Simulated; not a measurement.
# Rb4Ge2Se5, a composed functional: a self-consistent calculation at fixed positions

Program: an electronic-structure code (development build), plane waves with its own PAW datasets. The cell is a crystal's, with a point defect. It was generated, and needn't be a real material.

## Input

Lengths are in Å, energies in eV and positions fractional. Keys for the starting density, mixing and convergence are left out.

```yaml
crystal:
  lattice:
    - [-0.025399, 7.116999, -0.117778]
    - [6.76016, -3.583224, 0.139796]
    - [1.075587, 3.68864, -8.204598]
  atoms:
    - { symbol: Rb, position: [0.882374, 0.58143, 0.810601] }
    - { symbol: Rb, position: [0.138748, 0.406436, 0.163724] }
    - { symbol: Rb, position: [0.315603, 0.188464, 0.588176] }
    - { symbol: Rb, position: [0.721601, 0.807339, 0.364824] }
    - { symbol: Ge, position: [0.451972, 0.048154, 0.159055] }
    - { symbol: Ge, position: [0.607724, 0.032323, 0.802282] }
    - { symbol: Se, position: [0.752357, 0.993105, 0.986421] }
    - { symbol: Se, position: [0.238353, 0.985327, 0.017949] }
    - { symbol: Se, position: [0.574618, 0.372281, 0.19572] }
    - { symbol: Se, position: [0.172688, 0.807965, 0.397068] }
    - { symbol: Se, position: [0.858262, 0.205274, 0.559177] }
kpoints:
  mp_grid: { grid: [3, 3, 3], shift: [0.5, 0.5, 0.5] }
magnetization:
  spin_polarized: false
scf:
  occupations: { method: fermi_dirac, width: 0.0188 }
  lower_state_search: "off"
hamiltonian:
  pseudopotentials: { kind: paw }
  xc:
    exchange: { pbe: { weight: 1.0, kappa: 1.242, mu: 0.2275 } }
    correlation: lyp
basis:
  ecutwfc: 420
```

## Result

- Free energy: -49107.5189 eV per cell, -4464.3199 eV per atom (its zero depends on the PAW datasets)
- Energy extrapolated to zero smearing: -49107.5189 eV per cell
- Valence electrons: 144
- k-points at the start of the run: 14
- Spin: not polarised

Electrons near each atom are the smooth valence density's integral over a sphere (radii in Å: Rb 1.40, Ge 1.40, Se 1.40). The spheres may overlap, only waves up to 11 Å⁻¹ are summed, and the values aren't ionic charges.

| Atom | Electrons |
|---|---|
| Rb 1 | 7.44 |
| Rb 2 | 7.47 |
| Rb 3 | 7.47 |
| Rb 4 | 7.46 |
| Ge 5 | 13.47 |
| Ge 6 | 13.19 |
| Se 7 | 15.22 |
| Se 8 | 15.25 |
| Se 9 | 15.17 |
| Se 10 | 15.07 |
| Se 11 | 15.20 |

Long-wave Fourier components of the smooth valence density, as its integral over the cell times exp(-iG·r), in electrons:

| h k l | d, Å | Re | Im |
|---|---|---|---|
| 0 0 1 | 8.155 | 15.3 | -18.3 |
| 0 1 0 | 6.698 | 46.0 | -15.7 |
| 1 0 1 | 6.013 | -38.5 | 14.8 |
| 1 -1 0 | 5.943 | -26.4 | -15.3 |
| 1 -1 1 | 5.833 | -21.6 | -12.4 |
| 1 0 0 | 5.679 | -11.5 | 8.82 |
| 0 1 1 | 5.513 | 22.7 | 6.28 |
| 0 1 -1 | 4.894 | 13.8 | -9.44 |
| 1 0 2 | 4.288 | 16.0 | 4.27 |
| 1 -1 -1 | 4.177 | 19.9 | 0.04 |
| 0 0 2 | 4.077 | 10.1 | -9.02 |
| 1 -1 2 | 4.064 | 1.18 | 9.82 |
| 1 0 -1 | 3.940 | -0.32 | -8.65 |
| 1 -2 0 | 3.774 | -28.7 | 5.21 |

This state isn't known to be the ground state.
